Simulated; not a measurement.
# Na4Hg4, r2SCAN: a self-consistent calculation at fixed positions

Program: an electronic-structure code (development build), plane waves with its own PAW datasets. The cell is strained, with displaced atoms. It was generated, and needn't be a real material.

## Input

Lengths are in Å, energies in eV and positions fractional. Keys for the starting density, mixing and convergence are left out.

```yaml
crystal:
  lattice:
    - [3.631483, 5.263959, 0.019568]
    - [3.509102, -5.182409, -0.041563]
    - [0.015938, -0.029517, -5.269675]
  atoms:
    - { symbol: Na, position: [0.356903, 0.626896, 0.75339] }
    - { symbol: Na, position: [0.631388, 0.364517, 0.250334] }
    - { symbol: Hg, position: [0.294275, 0.12214, 0.75221] }
    - { symbol: Hg, position: [0.69169, 0.875385, 0.231398] }
    - { symbol: Hg, position: [0.130415, 0.284536, 0.249646] }
    - { symbol: Hg, position: [0.88, 0.697076, 0.751522] }
    - { symbol: Na, position: [0.810723, 0.179519, 0.75401] }
    - { symbol: Na, position: [0.171615, 0.815033, 0.24713] }
kpoints:
  mp_grid: { grid: [3, 3, 4], shift: [0.5, 0.5, 0.5] }
magnetization:
  spin_polarized: false
scf:
  occupations: { method: fermi_dirac, width: 0.0122 }
  lower_state_search: "off"
hamiltonian:
  pseudopotentials: { kind: paw }
  xc: r2scan
basis:
  ecutwfc: 500
```

## Result

- Free energy: -61267.7890 eV per cell, -7658.4736 eV per atom (its zero depends on the PAW datasets)
- Energy extrapolated to zero smearing: -61267.7882 eV per cell
- Valence electrons: 116
- k-points at the start of the run: 18
- Spin: not polarised

Electrons near each atom are the smooth valence density's integral over a sphere (radii in Å: Na 1.40, Hg 1.40). The spheres may overlap, only waves up to 11 Å⁻¹ are summed, and the values aren't ionic charges.

| Atom | Electrons |
|---|---|
| Na 1 | 8.27 |
| Na 2 | 8.27 |
| Hg 3 | 18.60 |
| Hg 4 | 18.59 |
| Hg 5 | 18.59 |
| Hg 6 | 18.59 |
| Na 7 | 8.29 |
| Na 8 | 8.30 |

Long-wave Fourier components of the smooth valence density, as the integral over the cell of the density times exp(-iG·r), in electrons:

| h k l | d, Å | Re | Im |
|---|---|---|---|
| 1 0 0 | 5.958 | 9.99 | -1.32 |
| 0 1 0 | 5.831 | 11.2 | -0.54 |
| 0 0 1 | 5.269 | 2.91 | 0.11 |
| 1 -1 0 | 5.222 | 19.3 | -1.38 |
| 1 0 -1 | 3.950 | -5.54 | -0.17 |
| 1 0 1 | 3.945 | 4.49 | 3.03 |
| 0 1 1 | 3.932 | -3.99 | -0.24 |
| 0 1 -1 | 3.887 | 6.69 | 2.77 |
| 1 -1 -1 | 3.731 | -25.7 | 3.36 |
| 1 -1 1 | 3.688 | 26.8 | -0.39 |
| 1 1 0 | 3.570 | -21.9 | -0.01 |
| 2 -1 0 | 3.158 | -2.74 | -5.86 |
| 1 -2 0 | 3.101 | -2.70 | 3.93 |
| 2 0 0 | 2.979 | -30.3 | -2.84 |

This state isn't known to be the ground state.
